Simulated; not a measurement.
# K2Nb2Se8Ag4, PBE: a self-consistent calculation at fixed positions

Program: an electronic-structure code (development build), plane waves with its own PAW datasets. The cell is strained, with displaced atoms. It was generated, and needn't be a real material.

## Input

Lengths are in Å, energies in eV and positions fractional. Keys for the starting density, mixing and convergence are left out.

```yaml
crystal:
  lattice:
    - [-7.731587, -0.03363, 0.011864]
    - [-0.008726, 0.005418, 5.673729]
    - [0.036959, 9.497404, 2.845916]
  atoms:
    - { symbol: K, position: [0.755808, 0.464282, 0.359463] }
    - { symbol: K, position: [0.242263, 0.792281, 0.617192] }
    - { symbol: Nb, position: [0.752585, 0.994087, 0.786574] }
    - { symbol: Nb, position: [0.261521, 0.744514, 0.230174] }
    - { symbol: Se, position: [0.758796, 0.625302, 0.974608] }
    - { symbol: Se, position: [0.274476, 0.63678, 0.005704] }
    - { symbol: Ag, position: [0.752076, 0.465562, 0.796663] }
    - { symbol: Ag, position: [0.259193, 0.268786, 0.217826] }
    - { symbol: Se, position: [0.008913, 0.245562, 0.775154] }
    - { symbol: Se, position: [0.979767, 0.021656, 0.218867] }
    - { symbol: Se, position: [0.493096, 0.258102, 0.789246] }
    - { symbol: Se, position: [0.494059, 0.007571, 0.219966] }
    - { symbol: Ag, position: [0.019524, 0.944646, 0.985381] }
    - { symbol: Ag, position: [0.504674, 0.905138, 0.000325] }
    - { symbol: Se, position: [0.743787, 0.886957, 0.561346] }
    - { symbol: Se, position: [0.258605, 0.409801, 0.442196] }
kpoints:
  mp_grid: { grid: [3, 4, 2], shift: [0.0, 0.5, 0.5] }
magnetization:
  spin_polarized: false
scf:
  occupations: { method: fermi_dirac }
  lower_state_search: "off"
hamiltonian:
  pseudopotentials: { kind: paw }
  xc: pbe
basis:
  ecutwfc: 420
```

## Result

- Free energy: -86301.7315 eV per cell, -5393.8582 eV per atom (its zero depends on the PAW datasets)
- Energy extrapolated to zero smearing: -86301.7309 eV per cell
- Valence electrons: 248
- k-points at the start of the run: 12
- Spin: not polarised

Electrons near each atom are the smooth valence density's integral over a sphere (radii in Å: K 1.40, Nb 1.40, Se 1.40, Ag 1.40). The spheres may overlap, only waves up to 11 Å⁻¹ are summed, and the values aren't ionic charges.

| Atom | Electrons |
|---|---|
| K 1 | 7.80 |
| K 2 | 7.80 |
| Nb 3 | 11.63 |
| Nb 4 | 11.59 |
| Se 5 | 15.47 |
| Se 6 | 15.31 |
| Ag 7 | 18.64 |
| Ag 8 | 18.40 |
| Se 9 | 15.39 |
| Se 10 | 15.07 |
| Se 11 | 15.25 |
| Se 12 | 15.41 |
| Ag 13 | 18.40 |
| Ag 14 | 18.50 |
| Se 15 | 15.02 |
| Se 16 | 15.13 |

Long-wave Fourier components of the smooth valence density, as its integral over the cell times exp(-iG·r), in electrons:

| h k l | d, Å | Re | Im |
|---|---|---|---|
| 0 0 1 | 9.494 | 51.7 | 2.27 |
| 1 0 0 | 7.731 | -3.83 | -1.53 |
| 1 0 -1 | 6.021 | 51.6 | -2.45 |
| 1 0 1 | 5.970 | -55.7 | 6.15 |
| 0 1 1 | 5.439 | 25.4 | 4.84 |
| 0 1 0 | 5.433 | 23.5 | 2.49 |
| 0 0 2 | 4.747 | -18.6 | 10.5 |
| 1 1 0 | 4.457 | -7.84 | 3.35 |
| 1 1 1 | 4.449 | 17.1 | -11.9 |
| 1 -1 -1 | 4.448 | -14.6 | -8.74 |
| 1 -1 0 | 4.434 | 14.8 | 13.6 |
| 0 1 2 | 4.229 | 14.4 | 32.4 |
| 0 1 -1 | 4.221 | 7.71 | 34.4 |
| 1 0 -2 | 4.061 | 16.6 | -3.44 |

This state isn't known to be the ground state.
